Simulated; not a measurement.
# Sb4O8, a composed functional: a self-consistent calculation at fixed positions

Program: an electronic-structure code (development build), plane waves with its own PAW datasets. The cell matches entry 9005378 of the Crystallography Open Database, at 1.029 times its volume per atom.

## Input

Lengths are in Å, energies in eV and positions fractional. Keys for the starting density, mixing and convergence are left out.

```yaml
crystal:
  lattice:
    - [0.0, 4.882096, 0.0]
    - [6.087982, -2.441048, 0.0]
    - [1.369824, 0.0, -5.258834]
  atoms:
    - { symbol: Sb, position: [0.5, 0.5, 0.0] }
    - { symbol: Sb, position: [0.0, 0.5, 0.5] }
    - { symbol: Sb, position: [0.2851, 0.0, 0.75] }
    - { symbol: Sb, position: [0.7149, 0.0, 0.25] }
    - { symbol: O, position: [0.2435, 0.3836, 0.3254] }
    - { symbol: O, position: [0.8599, 0.6164, 0.1746] }
    - { symbol: O, position: [0.7565, 0.6164, 0.6746] }
    - { symbol: O, position: [0.1401, 0.3836, 0.8254] }
    - { symbol: O, position: [0.5061, 0.1878, 0.0351] }
    - { symbol: O, position: [0.3183, 0.8122, 0.4649] }
    - { symbol: O, position: [0.4939, 0.8122, 0.9649] }
    - { symbol: O, position: [0.6817, 0.1878, 0.5351] }
kpoints:
  mp_grid: { grid: [4, 3, 4], shift: [0.0, 0.0, 0.5] }
magnetization:
  spin_polarized: false
scf:
  occupations: { method: gaussian, width: 0.0109 }
  lower_state_search: "off"
hamiltonian:
  pseudopotentials: { kind: paw }
  xc:
    exchange: { pbe: { weight: 1.0, kappa: 1.166, mu: 0.1364 } }
    correlation: { pbe: { weight: 1.0, beta: 0.0363 } }
basis:
  ecutwfc: 420
```

## Result

- Free energy: -30214.1600 eV per cell, -2517.8467 eV per atom (its zero depends on the PAW datasets)
- Energy extrapolated to zero smearing: -30214.1600 eV per cell
- Valence electrons: 108
- k-points at the start of the run: 24
- Spin: not polarised

Electrons near each atom are the smooth valence density's integral over a sphere (radii in Å: Sb 1.40, O 0.95). The spheres may overlap, only waves up to 11 Å⁻¹ are summed, and the values aren't ionic charges.

| Atom | Electrons |
|---|---|
| Sb 1 | 13.86 |
| Sb 2 | 13.86 |
| Sb 3 | 13.11 |
| Sb 4 | 13.11 |
| O 5 | 5.74 |
| O 6 | 5.74 |
| O 7 | 5.74 |
| O 8 | 5.74 |
| O 9 | 5.75 |
| O 10 | 5.75 |
| O 11 | 5.75 |
| O 12 | 5.75 |

Long-wave Fourier components of the smooth valence density, as its integral over the cell times exp(-iG·r), in electrons:

| h k l | d, Å | Re | Im |
|---|---|---|---|
| 0 1 0 | 5.891 | -8.09 | 0.00 |
| 1 0 0 | 4.510 | -12.6 | 0.00 |
| 1 -1 0 | 4.510 | -12.6 | 0.00 |
| 1 0 1 | 3.599 | -7.04 | 0.00 |
| 1 -1 -1 | 3.599 | 7.04 | 0.00 |
| 1 0 -1 | 3.271 | -35.7 | 0.00 |
| 1 -1 1 | 3.271 | 35.7 | 0.00 |
| 1 1 0 | 3.060 | -16.0 | 0.00 |
| 1 -2 0 | 3.060 | -16.0 | 0.00 |
| 0 2 0 | 2.946 | 23.9 | 0.00 |
| 1 1 1 | 2.905 | 28.5 | 0.00 |
| 1 -2 -1 | 2.905 | -28.5 | 0.00 |
| 0 1 2 | 2.664 | -16.5 | 0.00 |
| 0 0 2 | 2.629 | 5.01 | 0.00 |

This state isn't known to be the ground state.
